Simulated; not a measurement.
# Co2Ce2O4, r2SCAN: a self-consistent calculation at fixed positions

Program: an electronic-structure code (development build), plane waves with its own PAW datasets. The cell is a known structure type with other elements put in, at an estimated volume. It was generated, and needn't be a real material.

## Input

Lengths are in Å, energies in eV and positions fractional. Keys for the starting density, mixing and convergence are left out.

```yaml
crystal:
  lattice:
    - [1.711048, 2.96361999, 0.0]
    - [-1.711048, 2.96361999, 0.0]
    - [0.0, 0.0, 12.12759099]
  atoms:
    - { symbol: Co, position: [0.3333, 0.3334, 0.25], spin: 3.0 }
    - { symbol: Co, position: [0.6666, 0.6667, 0.75], spin: -3.0 }
    - { symbol: Ce, position: [0.0, 0.0, 0.0], spin: 1.0 }
    - { symbol: Ce, position: [0.0, 0.0, 0.5], spin: -1.0 }
    - { symbol: O, position: [0.3333, 0.3334, 0.08953], spin: 0.0 }
    - { symbol: O, position: [0.6666, 0.6667, 0.58953], spin: 0.0 }
    - { symbol: O, position: [0.3333, 0.3334, 0.41047], spin: 0.0 }
    - { symbol: O, position: [0.6667, 0.6667, 0.91047], spin: 0.0 }
kpoints:
  mp_grid: { grid: [6, 6, 2], shift: [0.0, 0.0, 0.5] }
magnetization:
  spin_polarized: true
scf:
  occupations: { method: methfessel_paxton, width: 0.019 }
hamiltonian:
  pseudopotentials: { kind: paw }
  xc: r2scan
basis:
  ecutwfc: 500
```

## Result

- Free energy: -25723.4326 eV per cell, -3215.4291 eV per atom (its zero depends on the PAW datasets)
- Energy extrapolated to zero smearing: -25723.4326 eV per cell
- Valence electrons: 82
- k-points at the start of the run: 36
- Spin: collinear
- Total spin moment of the cell: about 0.0 μB

Electrons near each atom are the smooth valence density's integral over a sphere (radii in Å: Co 1.39, Ce 1.40, O 0.95). The spheres may overlap, only waves up to 11 Å⁻¹ are summed, and the values aren't ionic charges. The spin moments are the program's own, from other spheres that don't overlap.

| Atom | Electrons | Spin moment, μB |
|---|---|---|
| Co 1 | 16.32 | 1.80 |
| Co 2 | 16.32 | -1.80 |
| Ce 3 | 9.75 | 0.72 |
| Ce 4 | 9.75 | -0.72 |
| O 5 | 5.82 | -0.01 |
| O 6 | 5.82 | 0.01 |
| O 7 | 5.82 | 0.03 |
| O 8 | 5.82 | -0.03 |

Long-wave Fourier components of the smooth valence density, as its integral over the cell times exp(-iG·r), in electrons:

| h k l | d, Å | Re | Im |
|---|---|---|---|
| 0 0 2 | 6.064 | -3.04 | 0.03 |
| 0 0 4 | 3.032 | 23.5 | -0.02 |
| 0 1 0 | 2.964 | -12.3 | 0.01 |
| 1 0 0 | 2.964 | -12.3 | -0.01 |
| 1 1 0 | 2.964 | -12.2 | 0.00 |
| 0 1 1 | 2.879 | -29.3 | -0.01 |
| 0 1 -1 | 2.879 | 29.3 | -0.03 |
| 1 0 1 | 2.879 | -29.3 | -0.03 |
| 1 0 -1 | 2.879 | 29.3 | -0.01 |
| 1 1 1 | 2.879 | 29.3 | 0.02 |
| 1 1 -1 | 2.879 | -29.3 | 0.02 |
| 0 1 2 | 2.663 | 15.5 | -0.02 |
| 0 1 -2 | 2.663 | 15.5 | 0.01 |
| 1 0 2 | 2.663 | 15.5 | -0.01 |

This state isn't known to be the ground state. An open f shell has many self-consistent states, and a run often ends in a higher one.
